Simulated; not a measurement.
# Co6W2, a composed functional: a self-consistent calculation at fixed positions

Program: an electronic-structure code (development build), plane waves with its own PAW datasets. The cell matches entry 1524836 of the Crystallography Open Database, at 1.001 times its volume per atom.

## Input

Lengths are in Å, energies in eV and positions fractional. Keys for the starting density, mixing and convergence are left out.

```yaml
crystal:
  lattice:
    - [2.560791, 4.435421, 0.0]
    - [-2.560791, 4.435421, 0.0]
    - [0.0, 0.0, 4.121274]
  atoms:
    - { symbol: Co, position: [0.833, 0.833, 0.25] }
    - { symbol: Co, position: [0.167, 0.666, 0.75] }
    - { symbol: Co, position: [0.334, 0.833, 0.25] }
    - { symbol: Co, position: [0.167, 0.167, 0.75] }
    - { symbol: Co, position: [0.833, 0.334, 0.25] }
    - { symbol: Co, position: [0.666, 0.167, 0.75] }
    - { symbol: W, position: [0.3333, 0.3334, 0.25] }
    - { symbol: W, position: [0.6666, 0.6667, 0.75] }
kpoints:
  mp_grid: { grid: [4, 4, 5], shift: [0.0, 0.0, 0.0] }
magnetization:
  spin_polarized: false
scf:
  occupations: { method: fermi_dirac, width: 0.0152 }
  lower_state_search: "off"
hamiltonian:
  pseudopotentials: { kind: paw }
  xc: { exchange: r2scan, correlation: pbe }
basis:
  ecutwfc: 500
```

## Result

- Free energy: -51574.4900 eV per cell, -6446.8113 eV per atom (its zero depends on the PAW datasets)
- Energy extrapolated to zero smearing: -51574.4871 eV per cell
- Valence electrons: 130
- k-points at the start of the run: 21
- Spin: not polarised

Electrons near each atom are the smooth valence density's integral over a sphere (radii in Å: Co 1.39, W 1.40). The spheres may overlap, only waves up to 11 Å⁻¹ are summed, and the values aren't ionic charges.

| Atom | Electrons |
|---|---|
| Co 1 | 17.25 |
| Co 2 | 17.25 |
| Co 3 | 17.25 |
| Co 4 | 17.25 |
| Co 5 | 17.25 |
| Co 6 | 17.25 |
| W 7 | 12.71 |
| W 8 | 12.71 |

Long-wave Fourier components of the smooth valence density, as its integral over the cell times exp(-iG·r), in electrons:

| h k l | d, Å | Re | Im |
|---|---|---|---|
| 1 1 0 | 4.435 | 4.28 | 0.00 |
| 0 1 0 | 4.435 | 4.27 | 0.00 |
| 1 0 0 | 4.435 | 4.27 | 0.00 |
| 1 1 1 | 3.019 | -9.35 | 0.00 |
| 1 1 -1 | 3.019 | 9.35 | 0.00 |
| 0 1 1 | 3.019 | 9.35 | 0.00 |
| 0 1 -1 | 3.019 | -9.35 | 0.00 |
| 1 0 1 | 3.019 | 9.35 | 0.00 |
| 1 0 -1 | 3.019 | -9.35 | 0.00 |
| 1 2 0 | 2.561 | -11.1 | 0.00 |
| 2 1 0 | 2.561 | -11.1 | 0.00 |
| 1 -1 0 | 2.561 | -11.1 | 0.01 |
| 2 2 0 | 2.218 | -35.9 | 0.00 |
| 0 2 0 | 2.218 | -35.9 | 0.00 |

This state isn't known to be the ground state.
